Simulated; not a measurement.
# Ag4Mg4Sb4, r2SCAN: a self-consistent calculation at fixed positions

Program: an electronic-structure code (development build), plane waves with its own PAW datasets. The cell is strained, with displaced atoms. It was generated, and needn't be a real material.

## Input

Lengths are in Å, energies in eV and positions fractional. Keys for the starting density, mixing and convergence are left out.

```yaml
crystal:
  lattice:
    - [-3.371899, 3.170055, 6.675695]
    - [3.2404, -3.280924, 6.66538]
    - [3.310667, 3.230007, -0.060592]
  atoms:
    - { symbol: Ag, position: [0.172508, 0.114913, 0.543643] }
    - { symbol: Ag, position: [0.130162, 0.625738, 0.015823] }
    - { symbol: Ag, position: [0.572717, 0.14679, 0.007083] }
    - { symbol: Ag, position: [0.578943, 0.625708, 0.500023] }
    - { symbol: Mg, position: [0.233917, 0.244537, 0.978332] }
    - { symbol: Mg, position: [0.256156, 0.762662, 0.395123] }
    - { symbol: Mg, position: [0.686852, 0.279238, 0.444063] }
    - { symbol: Mg, position: [0.766782, 0.750801, 0.052348] }
    - { symbol: Sb, position: [0.973604, 0.019981, 0.925829] }
    - { symbol: Sb, position: [0.01185, 0.513747, 0.542155] }
    - { symbol: Sb, position: [0.50119, 0.021658, 0.510043] }
    - { symbol: Sb, position: [0.463191, 0.504908, 0.024279] }
kpoints:
  mp_grid: { grid: [3, 3, 4], shift: [0.0, 0.5, 0.0] }
magnetization:
  spin_polarized: false
scf:
  occupations: { method: fermi_dirac, width: 0.0126 }
  lower_state_search: "off"
hamiltonian:
  pseudopotentials: { kind: paw }
  xc: r2scan
basis:
  ecutwfc: 500
```

## Result

- Free energy: -64118.0811 eV per cell, -5343.1734 eV per atom (its zero depends on the PAW datasets)
- Energy extrapolated to zero smearing: -64118.0810 eV per cell
- Valence electrons: 176
- k-points at the start of the run: 19
- Spin: not polarised

Electrons near each atom are the smooth valence density's integral over a sphere (radii in Å: Ag 1.40, Mg 1.40, Sb 1.40). The spheres may overlap, only waves up to 11 Å⁻¹ are summed, and the values aren't ionic charges.

| Atom | Electrons |
|---|---|
| Ag 1 | 18.30 |
| Ag 2 | 18.36 |
| Ag 3 | 18.34 |
| Ag 4 | 18.19 |
| Mg 5 | 9.01 |
| Mg 6 | 9.01 |
| Mg 7 | 8.87 |
| Mg 8 | 8.68 |
| Sb 9 | 13.09 |
| Sb 10 | 13.14 |
| Sb 11 | 13.28 |
| Sb 12 | 13.32 |

Long-wave Fourier components of the smooth valence density, as the integral over the cell of the density times exp(-iG·r), in electrons:

| h k l | d, Å | Re | Im |
|---|---|---|---|
| 1 0 0 | 7.599 | -12.8 | -14.9 |
| 0 1 0 | 7.587 | -1.70 | -2.49 |
| 1 1 0 | 6.669 | -1.90 | 8.64 |
| 0 0 1 | 4.623 | 1.24 | -0.18 |
| 1 -1 0 | 4.617 | 0.52 | -8.09 |
| 1 0 -1 | 4.012 | 4.31 | -11.0 |
| 2 1 0 | 4.009 | -12.4 | 3.54 |
| 1 2 0 | 4.003 | -6.27 | 2.95 |
| 0 1 1 | 3.957 | 7.52 | 6.04 |
| 0 1 -1 | 3.938 | -11.3 | -10.2 |
| 1 0 1 | 3.889 | 10.3 | 11.2 |
| 1 1 -1 | 3.846 | 3.31 | 62.1 |
| 2 0 0 | 3.799 | 20.0 | -48.7 |
| 0 2 0 | 3.793 | 8.72 | -62.0 |

This state isn't known to be the ground state.
